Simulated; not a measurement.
# V2O2, a composed functional: a self-consistent calculation at fixed positions

Program: an electronic-structure code (development build), plane waves with its own PAW datasets. The cell is a known structure type with other elements put in, at an estimated volume. It was generated, and needn't be a real material.

## Input

Lengths are in Å, energies in eV and positions fractional. Keys for the starting density, mixing and convergence are left out.

```yaml
crystal:
  lattice:
    - [1.416211, 2.452949, 0.0]
    - [-1.416211, 2.452949, 0.0]
    - [0.0, 0.0, 5.540146]
  atoms:
    - { symbol: V, position: [0.0, 0.0, 0.0] }
    - { symbol: V, position: [0.0, 0.0, 0.5] }
    - { symbol: O, position: [0.33333, 0.33334, 0.25] }
    - { symbol: O, position: [0.66666, 0.66667, 0.75] }
kpoints:
  mp_grid: { grid: [7, 7, 3], shift: [0.0, 0.0, 0.5] }
magnetization:
  spin_polarized: false
scf:
  occupations: { method: cold, width: 0.1011 }
  lower_state_search: "off"
hamiltonian:
  pseudopotentials: { kind: paw }
  xc: { exchange: b88, correlation: lyp }
basis:
  ecutwfc: 420
```

## Result

- Free energy: -6978.6380 eV per cell, -1744.6595 eV per atom (its zero depends on the PAW datasets)
- Energy extrapolated to zero smearing: -6978.6359 eV per cell
- Valence electrons: 38
- k-points at the start of the run: 16
- Spin: not polarised

Electrons near each atom are the smooth valence density's integral over a sphere (radii in Å: V 1.40, O 0.95). The spheres may overlap, only waves up to 11 Å⁻¹ are summed, and the values aren't ionic charges.

| Atom | Electrons |
|---|---|
| V 1 | 12.57 |
| V 2 | 12.57 |
| O 3 | 5.75 |
| O 4 | 5.75 |

Long-wave Fourier components of the smooth valence density, as the integral over the cell of the density times exp(-iG·r), in electrons:

| h k l | d, Å | Re | Im |
|---|---|---|---|
| 0 0 2 | 2.770 | 7.47 | 0.00 |
| 1 1 0 | 2.453 | 10.4 | 0.00 |
| 0 1 0 | 2.453 | 10.4 | 0.00 |
| 1 0 0 | 2.453 | 10.4 | 0.00 |
| 1 1 1 | 2.243 | 6.00 | 0.00 |
| 1 1 -1 | 2.243 | -6.00 | 0.00 |
| 0 1 1 | 2.243 | -6.00 | 0.00 |
| 0 1 -1 | 2.243 | 6.00 | 0.00 |
| 1 0 1 | 2.243 | -6.00 | 0.00 |
| 1 0 -1 | 2.243 | 6.00 | 0.00 |
| 1 1 2 | 1.836 | 13.0 | 0.00 |
| 1 1 -2 | 1.836 | 13.0 | 0.00 |
| 0 1 2 | 1.836 | 13.0 | 0.00 |
| 0 1 -2 | 1.836 | 13.0 | 0.00 |

This state isn't known to be the ground state.
